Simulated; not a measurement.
# O2La2S, PBE: a self-consistent calculation at fixed positions

Program: an electronic-structure code (development build), plane waves with its own PAW datasets. The cell is strained, with displaced atoms. It was generated, and needn't be a real material.

## Input

Lengths are in Å, energies in eV and positions fractional. Keys for the starting density, mixing and convergence are left out.

```yaml
crystal:
  lattice:
    - [4.073872, 0.153269, 0.165625]
    - [-1.904201, 3.584727, -0.153851]
    - [0.283841, -0.140576, 7.129075]
  atoms:
    - { symbol: O, position: [0.687582, 0.339646, 0.63318] }
    - { symbol: O, position: [0.313992, 0.656776, 0.374436] }
    - { symbol: La, position: [0.667648, 0.333172, 0.274699] }
    - { symbol: La, position: [0.321391, 0.653843, 0.714029] }
    - { symbol: S, position: [0.994623, 0.985332, 0.997596] }
kpoints:
  mp_grid: { grid: [5, 5, 3], shift: [0.5, 0.5, 0.5] }
magnetization:
  spin_polarized: false
scf:
  occupations: { method: fermi_dirac, width: 0.1037 }
  lower_state_search: "off"
hamiltonian:
  pseudopotentials: { kind: paw }
  xc: pbe
basis:
  ecutwfc: 420
```

## Result

- Free energy: -14547.5949 eV per cell, -2909.5190 eV per atom (its zero depends on the PAW datasets)
- Energy extrapolated to zero smearing: -14547.5949 eV per cell
- Valence electrons: 40
- k-points at the start of the run: 38
- Spin: not polarised

Electrons near each atom are the smooth valence density's integral over a sphere (radii in Å: O 0.95, La 1.40, S 1.32). The spheres may overlap, only waves up to 11 Å⁻¹ are summed, and the values aren't ionic charges.

| Atom | Electrons |
|---|---|
| O 1 | 5.64 |
| O 2 | 5.64 |
| La 3 | 8.16 |
| La 4 | 8.21 |
| S 5 | 5.36 |

Long-wave Fourier components of the smooth valence density, as the integral over the cell of the density times exp(-iG·r), in electrons:

| h k l | d, Å | Re | Im |
|---|---|---|---|
| 0 0 1 | 7.107 | -5.99 | 0.17 |
| 1 0 0 | 3.666 | -5.40 | -0.03 |
| 0 1 0 | 3.651 | -7.75 | 0.05 |
| 0 0 2 | 3.553 | -6.65 | -0.57 |
| 1 -1 0 | 3.436 | -7.31 | -0.06 |
| 1 0 1 | 3.330 | 8.36 | 0.89 |
| 0 1 -1 | 3.307 | 9.68 | 0.23 |
| 1 -1 1 | 3.209 | 5.73 | -0.72 |
| 0 1 1 | 3.192 | 5.92 | -0.30 |
| 1 0 -1 | 3.190 | 5.00 | 0.24 |
| 1 -1 -1 | 2.989 | 8.32 | -0.51 |
| 1 0 2 | 2.621 | 10.4 | -0.22 |
| 0 1 -2 | 2.604 | 10.2 | 0.51 |
| 1 -1 2 | 2.590 | 0.35 | 0.66 |

This state isn't known to be the ground state.
